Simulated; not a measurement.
# F6Rb2Co, RPBE: a self-consistent calculation at fixed positions

Program: an electronic-structure code (development build), plane waves with its own PAW datasets. The cell is strained, with displaced atoms. It was generated, and needn't be a real material.

## Input

Lengths are in Å, energies in eV and positions fractional. Keys for the starting density, mixing and convergence are left out.

```yaml
crystal:
  lattice:
    - [0.240971, 4.346929, 4.160143]
    - [4.429115, 0.016989, 4.384125]
    - [4.273077, 4.414873, 0.173027]
  atoms:
    - { symbol: F, position: [0.786318, 0.21056, 0.18305] }
    - { symbol: F, position: [0.214601, 0.809149, 0.198052] }
    - { symbol: F, position: [0.168225, 0.81379, 0.82232] }
    - { symbol: F, position: [0.807711, 0.188265, 0.800515] }
    - { symbol: F, position: [0.191793, 0.206433, 0.790244] }
    - { symbol: F, position: [0.799818, 0.803554, 0.18569] }
    - { symbol: Rb, position: [0.255328, 0.26854, 0.238964] }
    - { symbol: Rb, position: [0.713181, 0.753039, 0.767675] }
    - { symbol: Co, position: [0.011337, 0.984621, 0.007997] }
kpoints:
  mp_grid: { grid: [4, 4, 4], shift: [0.5, 0.5, 0.5] }
magnetization:
  spin_polarized: false
scf:
  occupations: { method: gaussian, width: 0.0106 }
  lower_state_search: "off"
hamiltonian:
  pseudopotentials: { kind: paw }
  xc: rpbe
basis:
  ecutwfc: 420
```

## Result

- Free energy: -16542.6595 eV per cell, -1838.0733 eV per atom (its zero depends on the PAW datasets)
- Energy extrapolated to zero smearing: -16542.6569 eV per cell
- Valence electrons: 77
- k-points at the start of the run: 32
- Spin: not polarised

Electrons near each atom are the smooth valence density's integral over a sphere (radii in Å: F 0.96, Rb 1.40, Co 1.39). The spheres may overlap, only waves up to 11 Å⁻¹ are summed, and the values aren't ionic charges.

| Atom | Electrons |
|---|---|
| F 1 | 6.78 |
| F 2 | 6.76 |
| F 3 | 6.96 |
| F 4 | 6.73 |
| F 5 | 6.78 |
| F 6 | 6.83 |
| Rb 7 | 7.48 |
| Rb 8 | 7.47 |
| Co 9 | 21.46 |

Long-wave Fourier components of the smooth valence density, as its integral over the cell times exp(-iG·r), in electrons:

| h k l | d, Å | Re | Im |
|---|---|---|---|
| 1 1 1 | 5.087 | 27.9 | -0.04 |
| 0 1 0 | 5.062 | 26.9 | 0.95 |
| 0 0 1 | 4.807 | 29.3 | -0.53 |
| 1 0 0 | 4.708 | 25.3 | -0.60 |
| 1 0 1 | 4.372 | 16.9 | 0.89 |
| 0 1 1 | 4.216 | 18.4 | 3.22 |
| 1 1 0 | 4.171 | 17.4 | 0.10 |
| 1 2 1 | 3.116 | 14.7 | -0.29 |
| 1 1 2 | 3.066 | 15.1 | 0.83 |
| 0 1 -1 | 3.038 | 14.2 | 1.67 |
| 1 -1 0 | 3.004 | 14.5 | -1.19 |
| 2 1 1 | 2.998 | 13.0 | 2.17 |
| 1 0 -1 | 2.835 | 14.4 | -0.89 |
| 2 1 2 | 2.645 | 10.5 | 0.49 |

This state isn't known to be the ground state.
